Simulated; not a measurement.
# CrF, PBE: a self-consistent calculation at fixed positions

Program: an electronic-structure code (development build), plane waves with its own PAW datasets. The cell is a known structure type with other elements put in, at an estimated volume. It was generated, and needn't be a real material.

## Input

Lengths are in Å, energies in eV and positions fractional. Keys for the starting density, mixing and convergence are left out.

```yaml
crystal:
  lattice:
    - [0.0, 2.143597, 2.143597]
    - [2.143597, 0.0, 2.143597]
    - [2.143597, 2.143597, 0.0]
  atoms:
    - { symbol: Cr, position: [0.0, 0.0, 0.0] }
    - { symbol: F, position: [0.5, 0.5, 0.5] }
kpoints:
  mp_grid: { grid: [7, 7, 7], shift: [0.0, 0.0, 0.0] }
magnetization:
  spin_polarized: false
scf:
  occupations: { method: fermi_dirac }
  lower_state_search: "off"
hamiltonian:
  pseudopotentials: { kind: paw }
  xc: pbe
basis:
  ecutwfc: 420
```

## Result

- Free energy: -4182.5316 eV per cell, -2091.2658 eV per atom (its zero depends on the PAW datasets)
- Energy extrapolated to zero smearing: -4182.4489 eV per cell
- Valence electrons: 21
- k-points at the start of the run: 20
- Spin: not polarised

Electrons near each atom are the smooth valence density's integral over a sphere (radii in Å: Cr 1.40, F 0.96). The spheres may overlap, only waves up to 11 Å⁻¹ are summed, and the values aren't ionic charges.

| Atom | Electrons |
|---|---|
| Cr 1 | 13.50 |
| F 2 | 6.79 |

Long-wave Fourier components of the smooth valence density, as its integral over the cell times exp(-iG·r), in electrons:

| h k l | d, Å | Re | Im |
|---|---|---|---|
| 0 0 1 | 2.475 | 3.45 | 0.00 |
| 0 1 0 | 2.475 | 3.45 | 0.00 |
| 1 0 0 | 2.475 | 3.45 | 0.00 |
| 1 1 1 | 2.475 | 3.45 | 0.00 |
| 0 1 1 | 2.144 | 11.4 | 0.00 |
| 1 0 1 | 2.144 | 11.4 | 0.00 |
| 1 1 0 | 2.144 | 11.4 | 0.00 |
| 0 1 -1 | 1.516 | 7.39 | 0.00 |
| 1 0 -1 | 1.516 | 7.39 | 0.00 |
| 1 1 2 | 1.516 | 7.39 | 0.00 |
| 1 2 1 | 1.516 | 7.39 | 0.00 |
| 1 -1 0 | 1.516 | 7.39 | 0.00 |
| 2 1 1 | 1.516 | 7.39 | 0.00 |
| 0 1 2 | 1.293 | 1.37 | 0.00 |

This state isn't known to be the ground state.
